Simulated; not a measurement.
# VCl2, r2SCAN: a self-consistent calculation at fixed positions

Program: an electronic-structure code (development build), plane waves with its own PAW datasets. The cell is strained, with displaced atoms. It was generated, and needn't be a real material.

## Input

Lengths are in Å, energies in eV and positions fractional. Keys for the starting density, mixing and convergence are left out.

```yaml
crystal:
  lattice:
    - [1.772128, 3.132073, 0.032991]
    - [-1.639596, 3.055556, 0.03409]
    - [-0.001779, 0.06272, 5.7343]
  atoms:
    - { symbol: V, position: [0.976788, 0.990638, 0.965849] }
    - { symbol: Cl, position: [0.309683, 0.352739, 0.242256] }
    - { symbol: Cl, position: [0.68987, 0.681916, 0.767912] }
kpoints:
  mp_grid: { grid: [6, 6, 3], shift: [0.0, 0.5, 0.5] }
magnetization:
  spin_polarized: false
scf:
  occupations: { method: gaussian, width: 0.025 }
  lower_state_search: "off"
hamiltonian:
  pseudopotentials: { kind: paw }
  xc: r2scan
basis:
  ecutwfc: 500
```

## Result

- Free energy: -5086.9150 eV per cell, -1695.6383 eV per atom (its zero depends on the PAW datasets)
- Energy extrapolated to zero smearing: -5086.9138 eV per cell
- Valence electrons: 27
- k-points at the start of the run: 54
- Spin: not polarised

Electrons near each atom are the smooth valence density's integral over a sphere (radii in Å: V 1.40, Cl 1.28). The spheres may overlap, only waves up to 11 Å⁻¹ are summed, and the values aren't ionic charges.

| Atom | Electrons |
|---|---|
| V 1 | 12.25 |
| Cl 2 | 6.26 |
| Cl 3 | 6.44 |

Long-wave Fourier components of the smooth valence density, as the integral over the cell of the density times exp(-iG·r), in electrons:

| h k l | d, Å | Re | Im |
|---|---|---|---|
| 0 0 1 | 5.733 | 11.8 | 2.31 |
| 1 1 0 | 3.091 | 3.90 | 2.24 |
| 1 0 0 | 3.042 | 5.69 | 1.22 |
| 0 1 0 | 2.932 | 4.72 | 0.87 |
| 0 0 2 | 2.867 | 0.91 | 3.84 |
| 1 1 1 | 2.746 | 11.5 | 2.61 |
| 1 0 1 | 2.698 | 1.52 | 2.93 |
| 1 1 -1 | 2.696 | 2.74 | 0.33 |
| 1 0 -1 | 2.677 | 12.8 | -0.36 |
| 0 1 1 | 2.622 | 2.23 | 2.78 |
| 0 1 -1 | 2.598 | 11.8 | -1.51 |
| 1 1 2 | 2.125 | 7.42 | 3.25 |
| 1 0 2 | 2.096 | 5.69 | 3.29 |
| 1 1 -2 | 2.079 | 7.36 | -1.40 |

This state isn't known to be the ground state.
